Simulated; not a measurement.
# Bi6Sr8, a composed functional: a self-consistent calculation at fixed positions

Program: an electronic-structure code (development build), plane waves with its own PAW datasets. The cell matches entry 4344124 of the Crystallography Open Database, at 0.987 times its volume per atom.

## Input

Lengths are in Å, energies in eV and positions fractional. Keys for the starting density, mixing and convergence are left out.

```yaml
crystal:
  lattice:
    - [-5.0279849, 5.0279849, 5.0279849]
    - [5.0279849, -5.0279849, 5.0279849]
    - [5.0279849, 5.0279849, -5.0279849]
  atoms:
    - { symbol: Bi, position: [0.25, 0.625, 0.375] }
    - { symbol: Bi, position: [0.375, 0.25, 0.625] }
    - { symbol: Bi, position: [0.75, 0.875, 0.125] }
    - { symbol: Bi, position: [0.125, 0.75, 0.875] }
    - { symbol: Bi, position: [0.625, 0.375, 0.25] }
    - { symbol: Bi, position: [0.875, 0.125, 0.75] }
    - { symbol: Sr, position: [0.1456, 0.1456, 0.1456] }
    - { symbol: Sr, position: [0.8544, 0.5, 0.0] }
    - { symbol: Sr, position: [0.5, 0.0, 0.3544] }
    - { symbol: Sr, position: [0.0, 0.8544, 0.5] }
    - { symbol: Sr, position: [0.3544, 0.5, 0.0] }
    - { symbol: Sr, position: [0.6456, 0.6456, 0.6456] }
    - { symbol: Sr, position: [0.0, 0.3544, 0.5] }
    - { symbol: Sr, position: [0.5, 0.0, 0.8544] }
kpoints:
  mp_grid: { grid: [3, 3, 3], shift: [0.0, 0.0, 0.0] }
magnetization:
  spin_polarized: false
scf:
  occupations: { method: fermi_dirac }
  lower_state_search: "off"
hamiltonian:
  pseudopotentials: { kind: paw }
  xc: { exchange: { rpbe: 0.25, slater: 0.75 }, correlation: pbe }
basis:
  ecutwfc: 420
```

## Result

- Free energy: -100085.4185 eV per cell, -7148.9585 eV per atom (its zero depends on the PAW datasets)
- Energy extrapolated to zero smearing: -100085.2640 eV per cell
- Valence electrons: 170
- k-points at the start of the run: 4
- Spin: not polarised

Electrons near each atom are the smooth valence density's integral over a sphere (radii in Å: Bi 1.40, Sr 1.40). The spheres may overlap, only waves up to 11 Å⁻¹ are summed, and the values aren't ionic charges.

| Atom | Electrons |
|---|---|
| Bi 1 | 12.95 |
| Bi 2 | 12.95 |
| Bi 3 | 12.95 |
| Bi 4 | 12.95 |
| Bi 5 | 12.95 |
| Bi 6 | 12.95 |
| Sr 7 | 8.02 |
| Sr 8 | 8.02 |
| Sr 9 | 8.02 |
| Sr 10 | 8.02 |
| Sr 11 | 8.02 |
| Sr 12 | 8.02 |
| Sr 13 | 8.02 |
| Sr 14 | 8.02 |

Long-wave Fourier components of the smooth valence density, as its integral over the cell times exp(-iG·r), in electrons:

| h k l | d, Å | Re | Im |
|---|---|---|---|
| 0 1 1 | 4.105 | 5.36 | 17.6 |
| 0 1 -2 | 4.105 | 5.36 | 17.6 |
| 1 0 1 | 4.105 | 5.36 | 17.6 |
| 1 0 -2 | 4.105 | -5.36 | -17.6 |
| 1 -2 0 | 4.105 | 5.36 | 17.6 |
| 1 -2 1 | 4.105 | -5.36 | -17.6 |
| 2 -1 0 | 4.105 | -5.36 | 17.6 |
| 2 -1 -1 | 4.105 | -5.36 | 17.6 |
| 0 2 -1 | 4.105 | -5.36 | 17.6 |
| 1 1 0 | 4.105 | 5.36 | 17.6 |
| 1 1 -2 | 4.105 | -5.36 | -17.6 |
| 2 0 -1 | 4.105 | 5.36 | -17.6 |
| 0 0 2 | 3.555 | -2.22 | 0.00 |
| 0 2 0 | 3.555 | -2.22 | 0.00 |

This state isn't known to be the ground state.
